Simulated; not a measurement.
# O8KRu4, a composed functional: a self-consistent calculation at fixed positions

Program: an electronic-structure code (development build), plane waves with its own PAW datasets. The cell is disordered. It was generated, and needn't be a real material.

## Input

Lengths are in Å, energies in eV and positions fractional. Keys for the starting density, mixing and convergence are left out.

```yaml
crystal:
  lattice:
    - [6.083343, -1.043833, 0.175486]
    - [-0.518983, 5.268584, 0.510536]
    - [0.480854, 0.863323, 5.146023]
  atoms:
    - { symbol: O, position: [0.341882, 0.233472, 0.878565] }
    - { symbol: O, position: [0.502365, 0.927564, 0.162937] }
    - { symbol: O, position: [0.17911, 0.432698, 0.407403] }
    - { symbol: O, position: [0.888687, 0.829186, 0.234336] }
    - { symbol: K, position: [0.194676, 0.719089, 0.912688] }
    - { symbol: Ru, position: [0.715068, 0.798676, 0.881613] }
    - { symbol: Ru, position: [0.527007, 0.588982, 0.496677] }
    - { symbol: Ru, position: [0.850763, 0.350858, 0.672194] }
    - { symbol: Ru, position: [0.729252, 0.310273, 0.196482] }
    - { symbol: O, position: [0.26341, 0.025284, 0.230463] }
    - { symbol: O, position: [0.519969, 0.113373, 0.598669] }
    - { symbol: O, position: [0.150244, 0.090626, 0.510093] }
    - { symbol: O, position: [0.390675, 0.369471, 0.143473] }
kpoints:
  mp_grid: { grid: [3, 4, 4], shift: [0.0, 0.5, 0.0] }
magnetization:
  spin_polarized: false
scf:
  occupations: { method: fermi_dirac }
  lower_state_search: "off"
hamiltonian:
  pseudopotentials: { kind: paw }
  xc: { exchange: { b88: 0.11, slater: 0.89 }, correlation: vwn5 }
basis:
  ecutwfc: 420
```

## Result

- Free energy: -29050.1044 eV per cell, -2234.6234 eV per atom (its zero depends on the PAW datasets)
- Energy extrapolated to zero smearing: -29049.8662 eV per cell
- Valence electrons: 121
- k-points at the start of the run: 24
- Spin: not polarised

Electrons near each atom are the smooth valence density's integral over a sphere (radii in Å: O 0.95, K 1.40, Ru 1.40). The spheres may overlap, only waves up to 11 Å⁻¹ are summed, and the values aren't ionic charges.

| Atom | Electrons |
|---|---|
| O 1 | 5.37 |
| O 2 | 5.48 |
| O 3 | 5.41 |
| O 4 | 5.35 |
| K 5 | 8.03 |
| Ru 6 | 14.78 |
| Ru 7 | 14.78 |
| Ru 8 | 14.84 |
| Ru 9 | 14.85 |
| O 10 | 5.36 |
| O 11 | 5.41 |
| O 12 | 5.33 |
| O 13 | 5.42 |

Long-wave Fourier components of the smooth valence density, as its integral over the cell times exp(-iG·r), in electrons:

| h k l | d, Å | Re | Im |
|---|---|---|---|
| 1 0 0 | 5.878 | -16.4 | 14.9 |
| 0 0 1 | 5.005 | -2.18 | -3.51 |
| 0 1 0 | 4.925 | -7.72 | -7.74 |
| 1 -1 0 | 4.477 | 2.49 | -4.42 |
| 1 0 1 | 4.168 | -5.24 | 8.15 |
| 0 1 1 | 4.146 | 5.85 | 7.85 |
| 1 -1 -1 | 3.578 | 3.59 | -3.15 |
| 1 0 -1 | 3.532 | 5.72 | -2.03 |
| 1 1 0 | 3.325 | -0.76 | -9.13 |
| 1 1 1 | 3.225 | -4.48 | 7.18 |
| 1 -1 1 | 3.139 | -9.12 | -5.99 |
| 0 1 -1 | 3.099 | 13.5 | 11.8 |
| 2 0 0 | 2.939 | -15.2 | 0.64 |
| 2 -1 0 | 2.931 | -12.8 | -10.2 |

This state isn't known to be the ground state.
